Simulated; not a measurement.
# Ga2Mn6O2, r2SCAN: a self-consistent calculation at fixed positions

Program: an electronic-structure code (development build), plane waves with its own PAW datasets. The cell is a known structure type with other elements put in, at an estimated volume. It was generated, and needn't be a real material.

## Input

Lengths are in Å, energies in eV and positions fractional. Keys for the starting density, mixing and convergence are left out.

```yaml
crystal:
  lattice:
    - [3.91624748, 3.91624748, 0.0]
    - [0.0, 3.91624748, 3.91624748]
    - [3.91624748, 0.0, 3.91624748]
  atoms:
    - { symbol: Ga, position: [0.0, 0.0, 0.0], spin: 0.0 }
    - { symbol: Ga, position: [0.5, 0.5, 0.5], spin: 0.0 }
    - { symbol: Mn, position: [0.0, 0.5, 0.0], spin: 4.5 }
    - { symbol: Mn, position: [0.5, 0.0, 0.5], spin: 4.5 }
    - { symbol: Mn, position: [0.0, 0.0, 0.5], spin: 4.5 }
    - { symbol: Mn, position: [0.5, 0.5, 0.0], spin: 4.5 }
    - { symbol: Mn, position: [0.0, 0.5, 0.5], spin: 4.5 }
    - { symbol: Mn, position: [0.5, 0.0, 0.0], spin: 4.5 }
    - { symbol: O, position: [0.25, 0.25, 0.25], spin: 0.0 }
    - { symbol: O, position: [0.75, 0.75, 0.75], spin: 0.0 }
kpoints:
  mp_grid: { grid: [4, 4, 4], shift: [0.0, 0.0, 0.0] }
magnetization:
  spin_polarized: true
scf:
  occupations: { method: fermi_dirac }
hamiltonian:
  pseudopotentials: { kind: paw }
  xc: r2scan
basis:
  ecutwfc: 500
```

## Result

- Free energy: -32142.2869 eV per cell, -3214.2287 eV per atom (its zero depends on the PAW datasets)
- Energy extrapolated to zero smearing: -32142.1976 eV per cell
- Valence electrons: 128
- k-points at the start of the run: 36 (the crystal's symmetry wasn't imposed)
- Spin: collinear
- Total spin moment of the cell: about 6.4 μB

Electrons near each atom are the smooth valence density's integral over a sphere (radii in Å: Ga 1.40, Mn 1.40, O 0.95). The spheres may overlap, only waves up to 11 Å⁻¹ are summed, and the values aren't ionic charges. The spin moments are the program's own, from other spheres that don't overlap.

| Atom | Electrons | Spin moment, μB |
|---|---|---|
| Ga 1 | 12.29 | -0.07 |
| Ga 2 | 12.29 | -0.07 |
| Mn 3 | 14.78 | -3.11 |
| Mn 4 | 14.78 | -3.11 |
| Mn 5 | 14.79 | 3.01 |
| Mn 6 | 14.79 | 3.01 |
| Mn 7 | 14.79 | 3.01 |
| Mn 8 | 14.79 | 3.01 |
| O 9 | 5.94 | 0.01 |
| O 10 | 5.94 | 0.01 |

Long-wave Fourier components of the smooth valence density, as its integral over the cell times exp(-iG·r), in electrons:

| h k l | d, Å | Re | Im |
|---|---|---|---|
| 1 0 1 | 3.916 | -12.8 | 0.00 |
| 1 1 0 | 3.916 | -12.8 | 0.00 |
| 0 1 1 | 3.916 | -12.8 | 0.00 |
| 0 1 -1 | 2.769 | 5.82 | 0.00 |
| 1 0 -1 | 2.769 | 5.78 | 0.00 |
| 1 1 2 | 2.769 | 5.82 | 0.00 |
| 1 2 1 | 2.769 | 5.78 | 0.00 |
| 1 -1 0 | 2.769 | 5.82 | 0.00 |
| 2 1 1 | 2.769 | 5.82 | 0.00 |
| 0 0 2 | 2.261 | 58.8 | 0.00 |
| 0 2 0 | 2.261 | 58.8 | 0.00 |
| 2 0 0 | 2.261 | 58.8 | 0.00 |
| 2 2 2 | 2.261 | 58.8 | 0.00 |
| 2 0 2 | 1.958 | 64.1 | 0.00 |

This state isn't known to be the ground state.
